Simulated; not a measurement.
# CsK, r2SCAN: a self-consistent calculation at fixed positions

Program: an electronic-structure code (development build), plane waves with its own PAW datasets. The cell is a known structure type with other elements put in, then strained and with its atoms displaced. It was generated, and needn't be a real material.

## Input

Lengths are in Å, energies in eV and positions fractional. Keys for the starting density, mixing and convergence are left out.

```yaml
crystal:
  lattice:
    - [0.022867, 3.453302, 3.445445]
    - [3.465085, 0.010661, 3.457652]
    - [3.478386, 3.47881, -0.002641]
  atoms:
    - { symbol: Cs, position: [0.49715, 0.501655, 0.52386] }
    - { symbol: K, position: [0.981075, 0.994528, 0.025335] }
kpoints:
  mp_grid: { grid: [5, 5, 5], shift: [0.0, 0.0, 0.5] }
magnetization:
  spin_polarized: false
scf:
  occupations: { method: fermi_dirac }
  lower_state_search: "off"
hamiltonian:
  pseudopotentials: { kind: paw }
  xc: r2scan
basis:
  ecutwfc: 500
```

## Result

- Free energy: -7226.7534 eV per cell, -3613.3767 eV per atom (its zero depends on the PAW datasets)
- Energy extrapolated to zero smearing: -7226.7182 eV per cell
- Valence electrons: 18
- k-points at the start of the run: 63
- Spin: not polarised

Electrons near each atom are the smooth valence density's integral over a sphere (radii in Å: Cs 1.40, K 1.40). The spheres may overlap, only waves up to 11 Å⁻¹ are summed, and the values aren't ionic charges.

| Atom | Electrons |
|---|---|
| Cs 1 | 6.72 |
| K 2 | 7.89 |

Long-wave Fourier components of the smooth valence density, as its integral over the cell times exp(-iG·r), in electrons:

| h k l | d, Å | Re | Im |
|---|---|---|---|
| 0 0 1 | 4.009 | 1.52 | -0.29 |
| 1 1 1 | 4.005 | 1.58 | 0.62 |
| 0 1 0 | 3.988 | 1.54 | 0.26 |
| 1 0 0 | 3.970 | 1.50 | 0.65 |
| 1 0 1 | 3.461 | 9.19 | -0.71 |
| 0 1 1 | 3.460 | 9.14 | -1.28 |
| 1 1 0 | 3.453 | 9.14 | 0.88 |
| 1 1 2 | 2.460 | 5.75 | -1.19 |
| 0 1 -1 | 2.450 | 5.74 | 1.03 |
| 1 2 1 | 2.447 | 5.80 | -0.15 |
| 1 0 -1 | 2.441 | 5.61 | 1.40 |
| 2 1 1 | 2.439 | 5.74 | 0.24 |
| 1 -1 0 | 2.434 | 5.75 | 0.39 |
| 1 0 2 | 2.094 | 2.35 | -0.41 |

This state isn't known to be the ground state.
